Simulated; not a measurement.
# Si2Pt2Th, a composed functional: a self-consistent calculation at fixed positions

Program: an electronic-structure code (development build), plane waves with its own PAW datasets. The cell is a known structure type with other elements put in, at an estimated volume, with no exact symmetry. It was generated, and needn't be a real material.

## Input

Lengths are in Å, energies in eV and positions fractional. Keys for the starting density, mixing and convergence are left out.

```yaml
crystal:
  lattice:
    - [0.05530186, 4.26809932, -0.07381079]
    - [4.19490023, 0.05530186, 0.06589122]
    - [2.04934366, 2.24656248, -4.80323053]
  atoms:
    - { symbol: Si, position: [0.378307, 0.364061, 0.256026] }
    - { symbol: Si, position: [0.615826, 0.603689, 0.746762] }
    - { symbol: Pt, position: [0.735437, 0.255529, 0.500593] }
    - { symbol: Pt, position: [0.273181, 0.762109, 0.499998] }
    - { symbol: Th, position: [0.005, 0.021666, 0.00022] }
kpoints:
  mp_grid: { grid: [3, 3, 2], shift: [0, 0, 0] }
magnetization:
  spin_polarized: false
scf:
  occupations: { method: fermi_dirac }
hamiltonian:
  pseudopotentials: { kind: paw }
  xc: { preset: r2scan0, exx: 0.392 }
basis:
  ecutwfc: 500
```

## Result

The hybrid ran on the mesh above. Its free energy and density were then corrected to a 5×5×4 mesh, by adding the change that an r2SCAN run showed between the two meshes.

- Free energy: -39585.5226 eV per cell, -7917.1045 eV per atom (its zero depends on the PAW datasets)
- Valence electrons: 56
- k-points at the start of the run: 10
- Spin: not polarised

Electrons near each atom are the smooth valence density's integral over a sphere (radii in Å: Si 1.40, Pt 1.40, Th 1.40). The spheres may overlap, only waves up to 11 Å⁻¹ are summed, and the values aren't ionic charges.

| Atom | Electrons |
|---|---|
| Si 1 | 3.94 |
| Si 2 | 3.99 |
| Pt 3 | 17.51 |
| Pt 4 | 17.48 |
| Th 5 | 8.45 |

Long-wave Fourier components of the smooth valence density, as its integral over the cell times exp(-iG·r), in electrons:

| h k l | d, Å | Re | Im |
|---|---|---|---|
| 0 0 1 | 4.795 | -22.1 | 0.05 |
| 1 0 1 | 3.950 | 6.49 | -0.31 |
| 0 1 0 | 3.887 | 3.54 | -1.12 |
| 1 0 0 | 3.846 | -0.15 | -0.15 |
| 0 1 1 | 3.797 | 2.66 | -0.99 |
| 1 1 1 | 3.031 | -15.9 | 1.50 |
| 1 -1 0 | 2.950 | -16.0 | -0.43 |
| 1 0 2 | 2.603 | 1.45 | -0.02 |
| 0 1 -1 | 2.582 | 2.95 | -0.23 |
| 1 -1 1 | 2.567 | 20.9 | 0.77 |
| 1 1 2 | 2.564 | 20.6 | -2.06 |
| 1 1 0 | 2.560 | 20.7 | -1.93 |
| 1 0 -1 | 2.515 | 5.23 | -0.11 |
| 0 1 2 | 2.503 | 3.35 | -0.26 |

This state isn't known to be the ground state.
